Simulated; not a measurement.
# PtI6, revPBE: a self-consistent calculation at fixed positions

Program: an electronic-structure code (development build), plane waves with its own PAW datasets. The system is an isolated atom, molecule or cluster in a periodic box.

## Input

Lengths are in Å, energies in eV and positions fractional. Keys for the starting density, mixing and convergence are left out.

```yaml
crystal:
  lattice:
    - [16.834618, 0.0, 0.0]
    - [0.0, 16.834618, 0.0]
    - [0.0, 0.0, 16.834618]
  atoms:
    - { symbol: Pt, position: [0.5, 0.5, 0.5] }
    - { symbol: I, position: [0.668850107, 0.5, 0.5] }
    - { symbol: I, position: [0.5, 0.668850107, 0.5] }
    - { symbol: I, position: [0.331149893, 0.5, 0.5] }
    - { symbol: I, position: [0.5, 0.331149893, 0.5] }
    - { symbol: I, position: [0.5, 0.5, 0.668850107] }
    - { symbol: I, position: [0.5, 0.5, 0.331149893] }
kpoints:
  mp_grid: { grid: [1, 1, 1], shift: [0.0, 0.0, 0.0] }
magnetization:
  spin_polarized: false
scf:
  occupations: { method: fermi_dirac }
  lower_state_search: "off"
hamiltonian:
  pseudopotentials: { kind: paw }
  xc: revpbe
basis:
  ecutwfc: 420
```

## Result

- Free energy: -57648.7449 eV per cell, -8235.5350 eV per atom (its zero depends on the PAW datasets)
- Energy extrapolated to zero smearing: -57648.5223 eV per cell
- Valence electrons: 120
- k-points at the start of the run: 1
- Spin: not polarised

Electrons near each atom are the smooth valence density's integral over a sphere (radii in Å: Pt 1.40, I 1.40). The spheres may overlap, only waves up to 11 Å⁻¹ are summed, and the values aren't ionic charges.

| Atom | Electrons |
|---|---|
| Pt 1 | 16.65 |
| I 2 | 14.95 |
| I 3 | 14.95 |
| I 4 | 14.95 |
| I 5 | 14.95 |
| I 6 | 14.95 |
| I 7 | 14.95 |

Long-wave Fourier components of the smooth valence density, as its integral over the cell times exp(-iG·r), in electrons:

| h k l | d, Å | Re | Im |
|---|---|---|---|
| 0 0 1 | 16.835 | -101 | 0.00 |
| 0 1 0 | 16.835 | -101 | 0.00 |
| 1 0 0 | 16.835 | -101 | 0.00 |
| 0 1 1 | 11.904 | 81.9 | 0.00 |
| 0 1 -1 | 11.904 | 81.9 | 0.00 |
| 1 0 1 | 11.904 | 81.9 | 0.00 |
| 1 0 -1 | 11.904 | 81.9 | 0.00 |
| 1 1 0 | 11.904 | 81.9 | 0.00 |
| 1 -1 0 | 11.904 | 81.9 | 0.00 |
| 1 1 1 | 9.720 | -64.0 | 0.00 |
| 1 1 -1 | 9.720 | -64.0 | 0.00 |
| 1 -1 1 | 9.720 | -64.0 | 0.00 |
| 1 -1 -1 | 9.720 | -64.0 | 0.00 |
| 0 0 2 | 8.417 | 63.0 | 0.00 |

This state isn't known to be the ground state.
